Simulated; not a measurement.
# K2SiF6, r2SCAN: a self-consistent calculation at fixed positions

Program: an electronic-structure code (development build), plane waves with its own PAW datasets. The cell is strained, with displaced atoms. It was generated, and needn't be a real material.

## Input

Lengths are in Å, energies in eV and positions fractional. Keys for the starting density, mixing and convergence are left out.

```yaml
crystal:
  lattice:
    - [-0.062782, 4.079871, 4.115964]
    - [4.183354, -0.043438, 4.096619]
    - [4.258603, 4.135776, -0.118687]
  atoms:
    - { symbol: K, position: [0.244789, 0.251932, 0.24621] }
    - { symbol: K, position: [0.747983, 0.745634, 0.755836] }
    - { symbol: Si, position: [0.001146, 0.996886, 0.004177] }
    - { symbol: F, position: [0.796672, 0.206865, 0.208657] }
    - { symbol: F, position: [0.208162, 0.804352, 0.200333] }
    - { symbol: F, position: [0.205017, 0.791545, 0.796061] }
    - { symbol: F, position: [0.794973, 0.205567, 0.791595] }
    - { symbol: F, position: [0.207757, 0.203038, 0.795147] }
    - { symbol: F, position: [0.785281, 0.790647, 0.208542] }
kpoints:
  mp_grid: { grid: [4, 4, 4], shift: [0.0, 0.5, 0.0] }
magnetization:
  spin_polarized: false
scf:
  occupations: { method: gaussian, width: 0.1665 }
  lower_state_search: "off"
hamiltonian:
  pseudopotentials: { kind: paw }
  xc: r2scan
basis:
  ecutwfc: 500
```

## Result

- Free energy: -8595.6227 eV per cell, -955.0692 eV per atom (its zero depends on the PAW datasets)
- Energy extrapolated to zero smearing: -8595.6227 eV per cell
- Valence electrons: 64
- k-points at the start of the run: 32
- Spin: not polarised

Electrons near each atom are the smooth valence density's integral over a sphere (radii in Å: K 1.40, Si 1.40, F 0.96). The spheres may overlap, only waves up to 11 Å⁻¹ are summed, and the values aren't ionic charges.

| Atom | Electrons |
|---|---|
| K 1 | 7.79 |
| K 2 | 7.79 |
| Si 3 | 7.08 |
| F 4 | 6.79 |
| F 5 | 6.83 |
| F 6 | 6.79 |
| F 7 | 6.80 |
| F 8 | 6.81 |
| F 9 | 6.79 |

Long-wave Fourier components of the smooth valence density, as the integral over the cell of the density times exp(-iG·r), in electrons:

| h k l | d, Å | Re | Im |
|---|---|---|---|
| 0 0 1 | 4.924 | 13.2 | -0.03 |
| 1 0 0 | 4.836 | 12.4 | 0.01 |
| 0 1 0 | 4.810 | 12.6 | -0.02 |
| 1 1 1 | 4.742 | 11.2 | -0.02 |
| 0 1 1 | 4.251 | 3.26 | 0.11 |
| 1 1 0 | 4.163 | 3.13 | -1.34 |
| 1 0 1 | 4.129 | 3.44 | -0.55 |
| 1 0 -1 | 3.024 | 3.04 | -0.50 |
| 0 1 -1 | 2.967 | 3.32 | 0.61 |
| 1 1 2 | 2.965 | 2.81 | 0.54 |
| 1 -1 0 | 2.958 | 3.23 | 0.05 |
| 1 2 1 | 2.927 | 2.58 | -0.57 |
| 2 1 1 | 2.897 | 2.39 | -0.05 |
| 0 1 2 | 2.582 | -1.93 | 0.21 |

This state isn't known to be the ground state.
